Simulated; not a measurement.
# Mg4As4Ce2, r2SCAN: a self-consistent calculation at fixed positions

Program: an electronic-structure code (development build), plane waves with its own PAW datasets. The cell is a known structure type with other elements put in, then strained and with its atoms displaced. It was generated, and needn't be a real material.

## Input

Lengths are in Å, energies in eV and positions fractional. Keys for the starting density, mixing and convergence are left out.

```yaml
crystal:
  lattice:
    - [3.885102, -0.000536, -0.002403]
    - [-1.943015, 3.360737, 0.000804]
    - [-0.010267, -0.001963, 16.584554]
  atoms:
    - { symbol: Mg, position: [0.346221, 0.64243, 0.173729] }
    - { symbol: Mg, position: [0.689463, 0.348479, 0.67443] }
    - { symbol: Mg, position: [0.35593, 0.642002, 0.315375] }
    - { symbol: Mg, position: [0.650297, 0.30118, 0.825351] }
    - { symbol: As, position: [0.273037, 0.643469, 0.612392] }
    - { symbol: As, position: [0.667009, 0.352761, 0.095176] }
    - { symbol: As, position: [0.307174, 0.653109, 0.898976] }
    - { symbol: As, position: [0.64263, 0.280612, 0.390807] }
    - { symbol: Ce, position: [0.051665, 0.044345, 0.999935] }
    - { symbol: Ce, position: [0.093049, 0.007131, 0.509524] }
kpoints:
  mp_grid: { grid: [5, 5, 1], shift: [0.0, 0.0, 0.0] }
magnetization:
  spin_polarized: false
scf:
  occupations: { method: fermi_dirac }
  lower_state_search: standard
hamiltonian:
  pseudopotentials: { kind: paw }
  xc: r2scan
basis:
  ecutwfc: 500
```

## Result

- Free energy: -40347.4081 eV per cell, -4034.7408 eV per atom (its zero depends on the PAW datasets)
- Energy extrapolated to zero smearing: -40347.2742 eV per cell
- Valence electrons: 124
- k-points at the start of the run: 13
- Spin: not polarised

Electrons near each atom are the smooth valence density's integral over a sphere (radii in Å: Mg 1.40, As 1.40, Ce 1.40). The spheres may overlap, only waves up to 11 Å⁻¹ are summed, and the values aren't ionic charges.

| Atom | Electrons |
|---|---|
| Mg 1 | 9.16 |
| Mg 2 | 9.34 |
| Mg 3 | 9.15 |
| Mg 4 | 9.14 |
| As 5 | 14.62 |
| As 6 | 14.52 |
| As 7 | 14.50 |
| As 8 | 14.36 |
| Ce 9 | 9.56 |
| Ce 10 | 9.50 |

Long-wave Fourier components of the smooth valence density, as its integral over the cell times exp(-iG·r), in electrons:

| h k l | d, Å | Re | Im |
|---|---|---|---|
| 0 0 1 | 16.584 | 2.05 | 1.11 |
| 0 0 2 | 8.292 | 12.4 | -1.77 |
| 0 0 3 | 5.528 | 5.61 | 2.23 |
| 0 0 4 | 4.146 | -36.0 | -2.58 |
| 1 -1 0 | 3.364 | -27.2 | -2.43 |
| 1 0 0 | 3.363 | -24.0 | -6.91 |
| 0 1 0 | 3.361 | -27.1 | -5.21 |
| 0 0 5 | 3.317 | -2.31 | -3.18 |
| 1 -1 -1 | 3.297 | 0.20 | 7.72 |
| 1 0 -1 | 3.297 | -2.90 | -4.39 |
| 1 -1 1 | 3.296 | 5.72 | -3.04 |
| 1 0 1 | 3.295 | 0.22 | 7.51 |
| 0 1 -1 | 3.294 | -2.94 | 0.73 |
| 0 1 1 | 3.293 | -3.55 | 0.19 |

This state isn't known to be the ground state.
